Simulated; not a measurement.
# S4Nb2Na2, r2SCAN +U with spin-orbit coupling: a self-consistent calculation at fixed positions

Program: an electronic-structure code (development build), plane waves with its own PAW datasets. The cell is strained, with displaced atoms. It was generated, and needn't be a real material.

## Input

Lengths are in Å, energies in eV and positions fractional. Keys for the starting density, mixing and convergence are left out.

```yaml
crystal:
  lattice:
    - [1.76131, 2.858609, 0.077392]
    - [-1.654183, 2.79676, 0.019741]
    - [0.248692, 0.241915, 14.72797]
  atoms:
    - { symbol: S, position: [0.298944, 0.348996, 0.150151] }
    - { symbol: S, position: [0.656768, 0.699817, 0.639596] }
    - { symbol: S, position: [0.38144, 0.356182, 0.357275] }
    - { symbol: S, position: [0.672566, 0.672956, 0.87102] }
    - { symbol: Nb, position: [0.985149, 0.978548, 0.249282], spin: 1, spin_axis: [0.01688, 0.01642, 0.99972] }
    - { symbol: Nb, position: [0.030985, 0.950723, 0.737225], spin: -1, spin_axis: [0.01688, 0.01642, 0.99972] }
    - { symbol: Na, position: [0.025852, 0.039238, 0.984974] }
    - { symbol: Na, position: [0.922221, 0.065561, 0.498727] }
kpoints:
  mp_grid: { grid: [6, 6, 2], shift: [0.5, 0.0, 0.0] }
magnetization:
  noncollinear: true
  spin_orbit: true
scf:
  occupations: { method: fermi_dirac }
hamiltonian:
  pseudopotentials: { kind: paw_fr }
  xc: r2scan
  hubbard:
    projectors: all-electron-ortho-atomic
    sites: [{ species: Nb, l: d, u: 4.7, j: 0.43 }]
basis:
  ecutwfc: 500
```

## Result

- Free energy: -15715.0377 eV per cell, -1964.3797 eV per atom (its zero depends on the PAW datasets)
- Energy extrapolated to zero smearing: -15715.0271 eV per cell
- Valence electrons: 68
- k-points at the start of the run: 72
- Spin: spinor wavefunctions
- Total spin moment of the cell: about (0.0, 0.0, 0.0) μB

Electrons near each atom are the smooth valence density's integral over a sphere (radii in Å: S 1.32, Nb 1.40, Na 1.40). The spheres may overlap, only waves up to 11 Å⁻¹ are summed, and the values aren't ionic charges. The spin moments are the program's own, under a smooth weight round each atom that overlaps its neighbours', so an atom can show some of a neighbour's spin and they needn't add up to the total.

| Atom | Electrons | Spin moment (x, y, z), μB |
|---|---|---|
| S 1 | 5.68 | 0.00, 0.00, 0.01 |
| S 2 | 5.75 | 0.00, 0.00, 0.00 |
| S 3 | 5.61 | 0.00, 0.00, 0.01 |
| S 4 | 5.45 | 0.00, 0.00, 0.01 |
| Nb 5 | 11.59 | 0.00, 0.00, 0.05 |
| Nb 6 | 11.38 | 0.00, 0.00, -0.08 |
| Na 7 | 8.45 | 0.00, 0.00, 0.00 |
| Na 8 | 8.35 | 0.00, 0.00, 0.00 |

Eigenvalues of the Hubbard occupation matrices (spin and orbital together):

- Nb 5 4d: 0.23 0.24 0.27 0.32 0.33 0.34 0.37 0.38 0.78 0.82
- Nb 6 4d: 0.18 0.20 0.26 0.27 0.29 0.34 0.35 0.41 0.84 0.85

Long-wave Fourier components of the smooth valence density, as the integral over the cell of the density times exp(-iG·r), in electrons:

| h k l | d, Å | Re | Im |
|---|---|---|---|
| 0 0 1 | 14.716 | -0.89 | 0.14 |
| 0 0 2 | 7.358 | -10.2 | 0.07 |
| 0 0 3 | 4.905 | 2.16 | 4.12 |
| 0 0 4 | 3.679 | 16.6 | 7.18 |
| 1 0 0 | 2.969 | 20.2 | 1.61 |
| 0 0 5 | 2.943 | -3.36 | 2.79 |
| 1 0 1 | 2.936 | -3.71 | -3.70 |
| 1 0 -1 | 2.885 | 5.48 | -4.76 |
| 0 1 0 | 2.875 | 20.0 | -0.82 |
| 0 1 -1 | 2.828 | 6.99 | -0.34 |
| 1 1 0 | 2.825 | 20.4 | 0.52 |
| 0 1 1 | 2.816 | -7.59 | 2.13 |
| 1 0 2 | 2.798 | -0.10 | 2.62 |
| 1 1 1 | 2.791 | 5.40 | -3.88 |

This state isn't known to be the ground state.
